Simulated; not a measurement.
# Cu2C2O6, r2SCAN +U: a self-consistent calculation at fixed positions

Program: an electronic-structure code (development build), plane waves with its own PAW datasets. The cell is a known structure type with other elements put in, at an estimated volume. It was generated, and needn't be a real material.

## Input

Lengths are in Å, energies in eV and positions fractional. Keys for the starting density, mixing and convergence are left out.

```yaml
crystal:
  lattice:
    - [2.27995601, 3.94899827, 0.0]
    - [-2.27995601, 3.94899827, 0.0]
    - [0.0, -2.63266184, 5.0346511]
  atoms:
    - { symbol: Cu, position: [0.0, 0.0, 0.0] }
    - { symbol: Cu, position: [0.5, 0.5, 0.5] }
    - { symbol: C, position: [0.25, 0.25, 0.75] }
    - { symbol: C, position: [0.75, 0.75, 0.25] }
    - { symbol: O, position: [0.5114, 0.9886, 0.75] }
    - { symbol: O, position: [0.25, 0.5114, 0.75] }
    - { symbol: O, position: [0.9886, 0.25, 0.75] }
    - { symbol: O, position: [0.4886, 0.0114, 0.25] }
    - { symbol: O, position: [0.75, 0.4886, 0.25] }
    - { symbol: O, position: [0.0114, 0.75, 0.25] }
kpoints:
  mp_grid: { grid: [5, 5, 4], shift: [0.0, 0.0, 0.0] }
magnetization:
  spin_polarized: false
scf:
  occupations: { method: fermi_dirac, width: 0.019 }
  lower_state_search: "off"
hamiltonian:
  pseudopotentials: { kind: paw }
  xc: r2scan
  hubbard:
    projectors: atomic
    sites: [{ species: Cu, l: d, u: 4.91, j: 0.78 }]
basis:
  ecutwfc: 500
```

## Result

- Free energy: -17168.8226 eV per cell, -1716.8823 eV per atom (its zero depends on the PAW datasets)
- Energy extrapolated to zero smearing: -17168.8192 eV per cell
- Valence electrons: 82
- k-points at the start of the run: 33
- Spin: not polarised

Electrons near each atom are the smooth valence density's integral over a sphere (radii in Å: Cu 1.40, C 1.06, O 0.95). The spheres may overlap, only waves up to 11 Å⁻¹ are summed, and the values aren't ionic charges.

| Atom | Electrons |
|---|---|
| Cu 1 | 18.48 |
| Cu 2 | 18.48 |
| C 3 | 7.24 |
| C 4 | 7.24 |
| O 5 | 6.14 |
| O 6 | 6.14 |
| O 7 | 6.14 |
| O 8 | 6.14 |
| O 9 | 6.14 |
| O 10 | 6.14 |

Eigenvalues of the Hubbard occupation matrices (for one spin):

- Cu 1 3d: 0.91 0.91 1.00 1.00 1.00
- Cu 2 3d: 0.91 0.91 1.00 1.00 1.00

Long-wave Fourier components of the smooth valence density, as the integral over the cell of the density times exp(-iG·r), in electrons:

| h k l | d, Å | Re | Im |
|---|---|---|---|
| 1 0 -1 | 3.499 | 17.9 | 0.00 |
| 0 1 -1 | 3.499 | 17.9 | 0.00 |
| 1 1 0 | 3.499 | 17.9 | 0.00 |
| 1 0 1 | 2.729 | 38.6 | 0.00 |
| 1 1 -2 | 2.729 | 38.6 | 0.00 |
| 0 1 1 | 2.729 | 38.6 | 0.00 |
| 0 0 2 | 2.517 | -0.22 | 0.00 |
| 2 1 -1 | 2.280 | 19.8 | 0.00 |
| 1 2 -1 | 2.280 | 19.8 | 0.00 |
| 1 -1 0 | 2.280 | 19.8 | 0.00 |
| 2 1 0 | 2.077 | 13.8 | 0.00 |
| 1 -1 1 | 2.077 | -13.8 | 0.00 |
| 1 -1 -1 | 2.077 | 13.8 | 0.00 |
| 2 1 -2 | 2.077 | -13.8 | 0.00 |

This state isn't known to be the ground state.
